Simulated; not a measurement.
# Cs2Cu2S8, a composed functional: a self-consistent calculation at fixed positions

Program: an electronic-structure code (development build), plane waves with its own PAW datasets. The cell is disordered. It was generated, and needn't be a real material.

## Input

Lengths are in Å, energies in eV and positions fractional. Keys for the starting density, mixing and convergence are left out.

```yaml
crystal:
  lattice:
    - [7.994945, -0.011139, -1.100905]
    - [-0.14532, 6.911513, 1.521363]
    - [-0.378848, 0.669947, 6.289735]
  atoms:
    - { symbol: Cs, position: [0.419975, 0.420207, 0.525858] }
    - { symbol: Cs, position: [0.240164, 0.82608, 0.843068] }
    - { symbol: Cu, position: [0.108402, 0.316253, 0.076297] }
    - { symbol: Cu, position: [0.864052, 0.543413, 0.670186] }
    - { symbol: S, position: [0.859083, 0.97266, 0.48395] }
    - { symbol: S, position: [0.400159, 0.094873, 0.210469] }
    - { symbol: S, position: [0.783268, 0.882205, 0.03273] }
    - { symbol: S, position: [0.972951, 0.56371, 0.280224] }
    - { symbol: S, position: [0.590046, 0.513787, 0.040518] }
    - { symbol: S, position: [0.621277, 0.81069, 0.67998] }
    - { symbol: S, position: [0.778678, 0.221516, 0.09117] }
    - { symbol: S, position: [0.074115, 0.915536, 0.265254] }
kpoints:
  mp_grid: { grid: [3, 3, 3], shift: [0.0, 0.5, 0.5] }
magnetization:
  spin_polarized: false
scf:
  occupations: { method: fermi_dirac }
  lower_state_search: "off"
hamiltonian:
  pseudopotentials: { kind: paw }
  xc: { exchange: r2scan, correlation: pbe }
basis:
  ecutwfc: 500
```

## Result

- Free energy: -31873.1187 eV per cell, -2656.0932 eV per atom (its zero depends on the PAW datasets)
- Energy extrapolated to zero smearing: -31873.0184 eV per cell
- Valence electrons: 104
- k-points at the start of the run: 14
- Spin: not polarised

Electrons near each atom are the smooth valence density's integral over a sphere (radii in Å: Cs 1.40, Cu 1.40, S 1.32). The spheres may overlap, only waves up to 11 Å⁻¹ are summed, and the values aren't ionic charges.

| Atom | Electrons |
|---|---|
| Cs 1 | 6.70 |
| Cs 2 | 6.71 |
| Cu 3 | 17.97 |
| Cu 4 | 17.91 |
| S 5 | 5.05 |
| S 6 | 5.01 |
| S 7 | 4.97 |
| S 8 | 5.03 |
| S 9 | 5.04 |
| S 10 | 5.04 |
| S 11 | 4.99 |
| S 12 | 5.07 |

Long-wave Fourier components of the smooth valence density, as its integral over the cell times exp(-iG·r), in electrons:

| h k l | d, Å | Re | Im |
|---|---|---|---|
| 1 0 0 | 7.915 | 22.6 | 7.69 |
| 0 1 0 | 6.711 | -16.8 | -2.55 |
| 0 0 1 | 5.900 | 10.7 | -1.61 |
| 0 1 1 | 5.341 | -15.1 | -26.8 |
| 1 0 -1 | 5.226 | 19.4 | -6.90 |
| 1 1 0 | 5.149 | -21.6 | -10.3 |
| 1 -1 0 | 5.090 | 3.57 | -3.36 |
| 1 -1 -1 | 4.801 | -11.5 | 24.2 |
| 1 0 1 | 4.354 | -7.75 | -14.8 |
| 1 1 1 | 4.129 | 5.04 | -12.3 |
| 2 0 0 | 3.958 | 0.39 | 4.85 |
| 0 1 -1 | 3.869 | 19.8 | -2.86 |
| 1 1 -1 | 3.670 | -10.8 | -5.26 |
| 2 0 -1 | 3.618 | 11.3 | -16.1 |

This state isn't known to be the ground state.
